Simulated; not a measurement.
# RePdO6Sr2, BLYP: a self-consistent calculation at fixed positions

Program: an electronic-structure code (development build), plane waves with its own PAW datasets. The cell is a known structure type with other elements put in, then strained and with its atoms displaced. It was generated, and needn't be a real material.

## Input

Lengths are in Å, energies in eV and positions fractional. Keys for the starting density, mixing and convergence are left out.

```yaml
crystal:
  lattice:
    - [-0.046859, 5.514928, -0.009224]
    - [5.867323, -0.046859, -0.012583]
    - [2.919215, 2.74062, -4.052058]
  atoms:
    - { symbol: Re, position: [0.530557, 0.533311, 0.946681] }
    - { symbol: Pd, position: [0.002923, 0.956414, 0.043208] }
    - { symbol: O, position: [0.262213, 0.274512, 0.047059] }
    - { symbol: O, position: [0.313854, 0.782383, 0.994002] }
    - { symbol: O, position: [0.79054, 0.758148, 0.952445] }
    - { symbol: O, position: [0.73295, 0.248251, 0.951686] }
    - { symbol: O, position: [0.256162, 0.254361, 0.475508] }
    - { symbol: O, position: [0.764967, 0.775095, 0.493504] }
    - { symbol: Sr, position: [0.791301, 0.276323, 0.458028] }
    - { symbol: Sr, position: [0.262139, 0.748717, 0.522147] }
kpoints:
  mp_grid: { grid: [4, 4, 5], shift: [0.5, 0.0, 0.0] }
magnetization:
  spin_polarized: false
scf:
  occupations: { method: fermi_dirac }
  lower_state_search: "off"
hamiltonian:
  pseudopotentials: { kind: paw }
  xc: blyp
basis:
  ecutwfc: 420
```

## Result

- Free energy: -28411.4650 eV per cell, -2841.1465 eV per atom (its zero depends on the PAW datasets)
- Energy extrapolated to zero smearing: -28411.3813 eV per cell
- Valence electrons: 89
- k-points at the start of the run: 40
- Spin: not polarised

Electrons near each atom are the smooth valence density's integral over a sphere (radii in Å: Re 1.40, Pd 1.40, O 0.95, Sr 1.40). The spheres may overlap, only waves up to 11 Å⁻¹ are summed, and the values aren't ionic charges.

| Atom | Electrons |
|---|---|
| Re 1 | 14.83 |
| Pd 2 | 17.75 |
| O 3 | 5.84 |
| O 4 | 5.75 |
| O 5 | 5.74 |
| O 6 | 5.66 |
| O 7 | 5.63 |
| O 8 | 5.89 |
| Sr 9 | 8.04 |
| Sr 10 | 8.02 |

Long-wave Fourier components of the smooth valence density, as its integral over the cell times exp(-iG·r), in electrons:

| h k l | d, Å | Re | Im |
|---|---|---|---|
| 0 1 1 | 4.758 | -0.34 | -0.64 |
| 0 1 0 | 4.738 | 3.38 | 6.13 |
| 1 0 1 | 4.562 | -2.62 | -5.43 |
| 1 0 0 | 4.548 | 3.58 | 1.80 |
| 1 -1 0 | 4.051 | 21.5 | -2.56 |
| 0 0 1 | 4.041 | 20.7 | -0.32 |
| 1 1 1 | 3.985 | 21.6 | 2.69 |
| 0 2 1 | 2.933 | 20.0 | 2.61 |
| 1 -1 -1 | 2.862 | 17.5 | -1.89 |
| 1 -1 1 | 2.860 | 16.7 | -6.19 |
| 1 1 2 | 2.845 | 17.7 | 0.15 |
| 1 1 0 | 2.830 | 16.8 | -0.56 |
| 2 0 1 | 2.757 | 19.3 | -2.61 |
| 1 -2 -1 | 2.483 | -1.89 | -2.26 |

This state isn't known to be the ground state.
